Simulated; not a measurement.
# FePtC6N6, a composed functional: a self-consistent calculation at fixed positions

Program: an electronic-structure code (development build), plane waves with its own PAW datasets. The cell is disordered. It was generated, and needn't be a real material.

## Input

Lengths are in Å, energies in eV and positions fractional. Keys for the starting density, mixing and convergence are left out.

```yaml
crystal:
  lattice:
    - [6.203556, 0.151938, 0.287631]
    - [2.09322, 7.687934, 0.385112]
    - [-1.175811, 0.639178, 6.411865]
  atoms:
    - { symbol: Fe, position: [0.487857, 0.489744, 0.006093] }
    - { symbol: Pt, position: [0.157571, 0.181852, 0.998617] }
    - { symbol: C, position: [0.05532, 0.821158, 0.951584] }
    - { symbol: C, position: [0.424121, 0.856383, 0.346067] }
    - { symbol: C, position: [0.745245, 0.090793, 0.175678] }
    - { symbol: C, position: [0.363932, 0.876142, 0.734279] }
    - { symbol: C, position: [0.316125, 0.58166, 0.52214] }
    - { symbol: C, position: [0.809381, 0.000638, 0.588254] }
    - { symbol: "N", position: [0.679372, 0.801031, 0.060626] }
    - { symbol: "N", position: [0.88599, 0.575844, 0.826208] }
    - { symbol: "N", position: [0.448282, 0.261453, 0.402769] }
    - { symbol: "N", position: [0.104402, 0.161345, 0.486045] }
    - { symbol: "N", position: [0.749415, 0.414043, 0.527515] }
    - { symbol: "N", position: [0.868298, 0.696001, 0.443261] }
kpoints:
  mp_grid: { grid: [3, 3, 3], shift: [0.0, 0.5, 0.5] }
magnetization:
  spin_polarized: false
scf:
  occupations: { method: fermi_dirac }
  lower_state_search: "off"
hamiltonian:
  pseudopotentials: { kind: paw }
  xc: { exchange: rpw86, correlation: lda }
basis:
  ecutwfc: 420
```

## Result

- Free energy: -21088.4590 eV per cell, -1506.3185 eV per atom (its zero depends on the PAW datasets)
- Energy extrapolated to zero smearing: -21088.0151 eV per cell
- Valence electrons: 88
- k-points at the start of the run: 14
- Spin: not polarised

Electrons near each atom are the smooth valence density's integral over a sphere (radii in Å: Fe 1.40, Pt 1.40, C 1.06, N 1.02). The spheres may overlap, only waves up to 11 Å⁻¹ are summed, and the values aren't ionic charges.

| Atom | Electrons |
|---|---|
| Fe 1 | 14.59 |
| Pt 2 | 16.31 |
| C 3 | 2.86 |
| C 4 | 2.84 |
| C 5 | 2.84 |
| C 6 | 2.86 |
| C 7 | 2.84 |
| C 8 | 2.82 |
| N 9 | 4.09 |
| N 10 | 4.07 |
| N 11 | 4.08 |
| N 12 | 4.06 |
| N 13 | 4.04 |
| N 14 | 4.05 |

Long-wave Fourier components of the smooth valence density, as its integral over the cell times exp(-iG·r), in electrons:

| h k l | d, Å | Re | Im |
|---|---|---|---|
| 0 1 0 | 7.565 | -4.35 | -7.58 |
| 0 0 1 | 6.430 | 15.8 | -1.04 |
| 1 0 0 | 5.866 | -4.12 | -5.30 |
| 1 1 0 | 5.520 | 1.19 | -11.0 |
| 0 1 1 | 5.275 | -7.85 | -8.93 |
| 1 0 -1 | 4.745 | -5.25 | -16.5 |
| 0 1 -1 | 4.594 | -0.20 | -1.63 |
| 1 1 -1 | 4.307 | -1.82 | -7.60 |
| 1 1 1 | 4.079 | 6.84 | -6.36 |
| 1 -1 0 | 4.074 | 26.7 | -2.03 |
| 1 0 1 | 4.014 | -2.70 | -3.09 |
| 1 -1 -1 | 3.783 | 19.6 | 7.49 |
| 0 2 0 | 3.783 | -0.50 | -8.24 |
| 1 2 0 | 3.739 | -21.6 | -6.36 |

This state isn't known to be the ground state.
